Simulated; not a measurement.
# Bi2Mg2Ba, r2SCAN: a self-consistent calculation at fixed positions

Program: an electronic-structure code (development build), plane waves with its own PAW datasets. The cell matches entry 7221204 of the Crystallography Open Database, at 0.993 times its volume per atom.

## Input

Lengths are in Å, energies in eV and positions fractional. Keys for the starting density, mixing and convergence are left out.

```yaml
crystal:
  lattice:
    - [2.423964, 4.198425, 0.0]
    - [-2.423964, 4.198425, 0.0]
    - [0.0, 0.0, 8.199581]
  atoms:
    - { symbol: Bi, position: [0.3333, 0.3334, 0.2641] }
    - { symbol: Bi, position: [0.6667, 0.6666, 0.7359] }
    - { symbol: Mg, position: [0.3333, 0.3334, 0.6274] }
    - { symbol: Mg, position: [0.6667, 0.6666, 0.3726] }
    - { symbol: Ba, position: [0.0, 0.0, 0.0] }
kpoints:
  mp_grid: { grid: [4, 4, 3], shift: [0.0, 0.0, 0.5] }
magnetization:
  spin_polarized: false
scf:
  occupations: { method: gaussian, width: 0.2275 }
  lower_state_search: "off"
hamiltonian:
  pseudopotentials: { kind: paw }
  xc: r2scan
basis:
  ecutwfc: 500
```

## Result

- Free energy: -34643.3004 eV per cell, -6928.6601 eV per atom (its zero depends on the PAW datasets)
- Energy extrapolated to zero smearing: -34643.3004 eV per cell
- Valence electrons: 60
- k-points at the start of the run: 17
- Spin: not polarised

Electrons near each atom are the smooth valence density's integral over a sphere (radii in Å: Bi 1.40, Mg 1.40, Ba 1.40). The spheres may overlap, only waves up to 11 Å⁻¹ are summed, and the values aren't ionic charges.

| Atom | Electrons |
|---|---|
| Bi 1 | 13.07 |
| Bi 2 | 13.07 |
| Mg 3 | 8.82 |
| Mg 4 | 8.82 |
| Ba 5 | 7.35 |

Long-wave Fourier components of the smooth valence density, as its integral over the cell times exp(-iG·r), in electrons:

| h k l | d, Å | Re | Im |
|---|---|---|---|
| 0 0 1 | 8.200 | -7.07 | 0.00 |
| 0 1 0 | 4.198 | -13.3 | 0.00 |
| 1 1 0 | 4.198 | -13.3 | 0.00 |
| 1 0 0 | 4.198 | -13.3 | 0.00 |
| 0 0 2 | 4.100 | -15.9 | 0.00 |
| 0 1 1 | 3.737 | 3.60 | 0.00 |
| 0 1 -1 | 3.737 | 18.3 | 0.00 |
| 1 1 1 | 3.737 | 18.3 | 0.00 |
| 1 1 -1 | 3.737 | 3.59 | 0.00 |
| 1 0 1 | 3.737 | 3.59 | 0.00 |
| 1 0 -1 | 3.737 | 18.3 | 0.00 |
| 0 1 2 | 2.933 | 1.34 | 0.00 |
| 0 1 -2 | 2.933 | 20.8 | 0.00 |
| 1 0 2 | 2.933 | 1.33 | 0.00 |

This state isn't known to be the ground state.
